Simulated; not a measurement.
# PbBa3O, r2SCAN: a self-consistent calculation at fixed positions

Program: an electronic-structure code (development build), plane waves with its own PAW datasets. The cell matches entry 1525464 of the Crystallography Open Database, at 0.961 times its volume per atom.

## Input

Lengths are in Å, energies in eV and positions fractional. Keys for the starting density, mixing and convergence are left out.

```yaml
crystal:
  lattice:
    - [5.3866051, 0.0, 0.0]
    - [0.0, 5.3866051, 0.0]
    - [0.0, 0.0, 5.3866051]
  atoms:
    - { symbol: Pb, position: [0.0, 0.0, 0.0] }
    - { symbol: Ba, position: [0.0, 0.5, 0.5] }
    - { symbol: Ba, position: [0.5, 0.0, 0.5] }
    - { symbol: Ba, position: [0.5, 0.5, 0.0] }
    - { symbol: O, position: [0.5, 0.5, 0.5] }
kpoints:
  mp_grid: { grid: [4, 4, 4], shift: [0.0, 0.0, 0.0] }
magnetization:
  spin_polarized: false
scf:
  occupations: { method: fermi_dirac }
  lower_state_search: "off"
hamiltonian:
  pseudopotentials: { kind: paw }
  xc: r2scan
basis:
  ecutwfc: 500
```

## Result

- Free energy: -30388.1669 eV per cell, -6077.6334 eV per atom (its zero depends on the PAW datasets)
- Energy extrapolated to zero smearing: -30388.1566 eV per cell
- Valence electrons: 50
- k-points at the start of the run: 10
- Spin: not polarised

Electrons near each atom are the smooth valence density's integral over a sphere (radii in Å: Pb 1.40, Ba 1.40, O 0.95). The spheres may overlap, only waves up to 11 Å⁻¹ are summed, and the values aren't ionic charges.

| Atom | Electrons |
|---|---|
| Pb 1 | 12.14 |
| Ba 2 | 7.41 |
| Ba 3 | 7.41 |
| Ba 4 | 7.41 |
| O 5 | 5.66 |

Long-wave Fourier components of the smooth valence density, as its integral over the cell times exp(-iG·r), in electrons:

| h k l | d, Å | Re | Im |
|---|---|---|---|
| 0 0 1 | 5.387 | -0.90 | 0.00 |
| 0 1 0 | 5.387 | -0.90 | 0.00 |
| 1 0 0 | 5.387 | -0.90 | 0.00 |
| 0 1 1 | 3.809 | 9.72 | 0.00 |
| 0 1 -1 | 3.809 | 9.72 | 0.00 |
| 1 0 1 | 3.809 | 9.72 | 0.00 |
| 1 0 -1 | 3.809 | 9.72 | 0.00 |
| 1 1 0 | 3.809 | 9.72 | 0.00 |
| 1 -1 0 | 3.809 | 9.72 | 0.00 |
| 1 1 1 | 3.110 | 13.9 | 0.00 |
| 1 1 -1 | 3.110 | 13.9 | 0.00 |
| 1 -1 1 | 3.110 | 13.9 | 0.00 |
| 1 -1 -1 | 3.110 | 13.9 | 0.00 |
| 0 0 2 | 2.693 | 19.1 | 0.00 |

This state isn't known to be the ground state.
